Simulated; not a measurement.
# F10V4, r2SCAN: a self-consistent calculation at fixed positions

Program: an electronic-structure code (development build), plane waves with its own PAW datasets. The cell is a known structure type with other elements put in, at an estimated volume. It was generated, and needn't be a real material.

## Input

Lengths are in Å, energies in eV and positions fractional. Keys for the starting density, mixing and convergence are left out.

```yaml
crystal:
  lattice:
    - [3.945889, 3.827608, 0.0]
    - [3.945889, -3.827608, 0.0]
    - [-3.640523, 0.0, -6.243804]
  atoms:
    - { symbol: F, position: [0.1001, 0.1385, 0.8238] }
    - { symbol: F, position: [0.3615, 0.3999, 0.6762] }
    - { symbol: F, position: [0.8999, 0.8615, 0.1762] }
    - { symbol: F, position: [0.6385, 0.6001, 0.3238] }
    - { symbol: F, position: [0.2959, 0.8063, 0.0304] }
    - { symbol: F, position: [0.6937, 0.2041, 0.4696] }
    - { symbol: F, position: [0.7041, 0.1937, 0.9696] }
    - { symbol: F, position: [0.3063, 0.7959, 0.5304] }
    - { symbol: V, position: [0.0, 0.0, 0.0] }
    - { symbol: V, position: [0.5, 0.5, 0.5] }
    - { symbol: F, position: [0.7975, 0.7025, 0.75] }
    - { symbol: F, position: [0.2025, 0.2975, 0.25] }
    - { symbol: V, position: [0.5, 0.5, 0.0] }
    - { symbol: V, position: [0.0, 0.0, 0.5] }
kpoints:
  mp_grid: { grid: [4, 4, 3], shift: [0.0, 0.0, 0.0] }
magnetization:
  spin_polarized: false
scf:
  occupations: { method: fermi_dirac }
  lower_state_search: "off"
hamiltonian:
  pseudopotentials: { kind: paw }
  xc: r2scan
basis:
  ecutwfc: 500
```

## Result

- Free energy: -19773.0602 eV per cell, -1412.3614 eV per atom (its zero depends on the PAW datasets)
- Energy extrapolated to zero smearing: -19772.6769 eV per cell
- Valence electrons: 122
- k-points at the start of the run: 17
- Spin: not polarised

Electrons near each atom are the smooth valence density's integral over a sphere (radii in Å: F 0.96, V 1.40). The spheres may overlap, only waves up to 11 Å⁻¹ are summed, and the values aren't ionic charges.

| Atom | Electrons |
|---|---|
| F 1 | 6.77 |
| F 2 | 6.77 |
| F 3 | 6.77 |
| F 4 | 6.77 |
| F 5 | 6.77 |
| F 6 | 6.77 |
| F 7 | 6.77 |
| F 8 | 6.77 |
| V 9 | 13.10 |
| V 10 | 13.10 |
| F 11 | 6.79 |
| F 12 | 6.79 |
| V 13 | 12.08 |
| V 14 | 12.08 |

Long-wave Fourier components of the smooth valence density, as its integral over the cell times exp(-iG·r), in electrons:

| h k l | d, Å | Re | Im |
|---|---|---|---|
| 0 1 0 | 5.091 | 2.28 | 0.00 |
| 1 0 0 | 5.091 | -2.28 | 0.00 |
| 0 1 -1 | 4.965 | 5.93 | 0.00 |
| 1 0 -1 | 4.965 | 5.93 | 0.00 |
| 1 -1 0 | 3.828 | 47.1 | 0.00 |
| 1 1 0 | 3.409 | 44.4 | 0.00 |
| 0 1 1 | 3.373 | 10.9 | 0.00 |
| 1 0 1 | 3.373 | 10.9 | 0.00 |
| 0 1 -2 | 3.264 | 1.49 | 0.00 |
| 1 0 -2 | 3.264 | -1.49 | 0.00 |
| 1 -1 -1 | 3.263 | -1.27 | 0.00 |
| 1 -1 1 | 3.263 | 1.27 | 0.00 |
| 1 1 -2 | 3.262 | 48.9 | 0.00 |
| 0 0 2 | 3.122 | 29.9 | 0.00 |

This state isn't known to be the ground state.
